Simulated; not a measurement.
# Tl4Zr2S6, r2SCAN: a self-consistent calculation at fixed positions

Program: an electronic-structure code (development build), plane waves with its own PAW datasets. The cell is a known structure type with other elements put in, at an estimated volume, with no exact symmetry. It was generated, and needn't be a real material.

## Input

Lengths are in Å, energies in eV and positions fractional. Keys for the starting density, mixing and convergence are left out.

```yaml
crystal:
  lattice:
    - [7.80104117, 0.03021359, 0.07071598]
    - [0.01437089, 3.70228608, -0.02628184]
    - [-1.22655532, -0.07622042, 10.12355168]
  atoms:
    - { symbol: Tl, position: [0.058835, 0.297635, 0.655561] }
    - { symbol: Tl, position: [0.934273, 0.732789, 0.333918] }
    - { symbol: Tl, position: [0.756122, 0.173327, 0.003527] }
    - { symbol: Tl, position: [0.259255, 0.744986, 0.972892] }
    - { symbol: Zr, position: [0.398173, 0.2705, 0.361115] }
    - { symbol: Zr, position: [0.588305, 0.768672, 0.658583] }
    - { symbol: S, position: [0.102148, 0.239215, 0.181677] }
    - { symbol: S, position: [0.849058, 0.657402, 0.816176] }
    - { symbol: S, position: [0.450335, 0.241138, 0.779479] }
    - { symbol: S, position: [0.522405, 0.7767, 0.212605] }
    - { symbol: S, position: [0.676473, 0.290772, 0.508736] }
    - { symbol: S, position: [0.298831, 0.717792, 0.47863] }
kpoints:
  mp_grid: { grid: [3, 5, 2], shift: [0.0, 0.5, 0.0] }
magnetization:
  spin_polarized: false
scf:
  occupations: { method: fermi_dirac, width: 0.0145 }
  lower_state_search: "off"
hamiltonian:
  pseudopotentials: { kind: paw }
  xc: r2scan
basis:
  ecutwfc: 500
```

## Result

- Free energy: -59671.5935 eV per cell, -4972.6328 eV per atom (its zero depends on the PAW datasets)
- Energy extrapolated to zero smearing: -59671.5935 eV per cell
- Valence electrons: 112
- k-points at the start of the run: 16
- Spin: not polarised

Electrons near each atom are the smooth valence density's integral over a sphere (radii in Å: Tl 1.40, Zr 1.40, S 1.32). The spheres may overlap, only waves up to 11 Å⁻¹ are summed, and the values aren't ionic charges.

| Atom | Electrons |
|---|---|
| Tl 1 | 11.20 |
| Tl 2 | 11.23 |
| Tl 3 | 11.22 |
| Tl 4 | 11.16 |
| Zr 5 | 10.14 |
| Zr 6 | 10.04 |
| S 7 | 5.28 |
| S 8 | 5.39 |
| S 9 | 5.43 |
| S 10 | 5.32 |
| S 11 | 5.53 |
| S 12 | 5.67 |

Long-wave Fourier components of the smooth valence density, as the integral over the cell of the density times exp(-iG·r), in electrons:

| h k l | d, Å | Re | Im |
|---|---|---|---|
| 0 0 1 | 10.133 | -6.07 | 1.72 |
| 1 0 0 | 7.753 | -3.10 | -0.27 |
| 1 0 -1 | 6.517 | 8.14 | 3.76 |
| 1 0 1 | 5.851 | -1.63 | -0.42 |
| 0 0 2 | 5.067 | 0.01 | 3.17 |
| 1 0 -2 | 4.475 | -6.79 | 0.32 |
| 1 0 2 | 4.040 | 0.38 | -2.26 |
| 2 0 0 | 3.876 | 1.71 | 2.90 |
| 2 0 -1 | 3.763 | -31.6 | 3.72 |
| 0 1 0 | 3.702 | -2.38 | 0.69 |
| 2 0 1 | 3.493 | -7.59 | -0.59 |
| 0 1 -1 | 3.493 | 4.01 | 3.76 |
| 0 1 1 | 3.461 | 8.72 | -0.56 |
| 0 0 3 | 3.378 | 26.1 | 1.27 |

This state isn't known to be the ground state.
